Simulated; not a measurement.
# Cu5Li, PBE: a self-consistent calculation at fixed positions

Program: an electronic-structure code (development build), plane waves with its own PAW datasets. The cell is disordered. It was generated, and needn't be a real material.

## Input

Lengths are in Å, energies in eV and positions fractional. Keys for the starting density, mixing and convergence are left out.

```yaml
crystal:
  lattice:
    - [4.191026, 0.075614, -0.493505]
    - [-0.106919, 4.052859, -0.423753]
    - [0.40807, 0.484034, 4.605677]
  atoms:
    - { symbol: Cu, position: [0.965731, 0.591619, 0.718635] }
    - { symbol: Cu, position: [0.462589, 0.838189, 0.876601] }
    - { symbol: Cu, position: [0.460748, 0.339619, 0.146205] }
    - { symbol: Cu, position: [0.310461, 0.840433, 0.376328] }
    - { symbol: Li, position: [0.816716, 0.091357, 0.486965] }
    - { symbol: Cu, position: [0.964491, 0.092805, 0.994493] }
kpoints:
  mp_grid: { grid: [4, 5, 4], shift: [0.5, 0.0, 0.0] }
magnetization:
  spin_polarized: false
scf:
  occupations: { method: fermi_dirac }
  lower_state_search: "off"
hamiltonian:
  pseudopotentials: { kind: paw }
  xc: pbe
basis:
  ecutwfc: 420
```

## Result

- Free energy: -33328.5541 eV per cell, -5554.7590 eV per atom (its zero depends on the PAW datasets)
- Energy extrapolated to zero smearing: -33328.5226 eV per cell
- Valence electrons: 98
- k-points at the start of the run: 40
- Spin: not polarised

Electrons near each atom are the smooth valence density's integral over a sphere (radii in Å: Cu 1.40, Li 1.40). The spheres may overlap, only waves up to 11 Å⁻¹ are summed, and the values aren't ionic charges.

| Atom | Electrons |
|---|---|
| Cu 1 | 18.58 |
| Cu 2 | 18.83 |
| Cu 3 | 18.64 |
| Cu 4 | 18.68 |
| Li 5 | 3.26 |
| Cu 6 | 18.77 |

Long-wave Fourier components of the smooth valence density, as its integral over the cell times exp(-iG·r), in electrons:

| h k l | d, Å | Re | Im |
|---|---|---|---|
| 0 0 1 | 4.647 | 21.4 | 3.50 |
| 1 0 0 | 4.219 | -5.02 | -13.9 |
| 0 1 0 | 4.076 | 10.4 | 12.5 |
| 1 0 -1 | 3.166 | 8.97 | -13.8 |
| 1 0 1 | 3.083 | -17.3 | 25.7 |
| 0 1 -1 | 3.067 | 25.8 | -10.4 |
| 0 1 1 | 3.062 | -9.37 | -21.8 |
| 1 1 0 | 2.937 | 9.88 | -10.6 |
| 1 -1 0 | 2.926 | -14.3 | -0.57 |
| 1 1 -1 | 2.506 | 0.56 | 23.2 |
| 1 -1 -1 | 2.496 | 26.0 | 26.4 |
| 1 1 1 | 2.461 | 14.1 | -23.3 |
| 1 -1 1 | 2.457 | 12.9 | -1.18 |
| 0 0 2 | 2.324 | -0.39 | 9.30 |

This state isn't known to be the ground state.
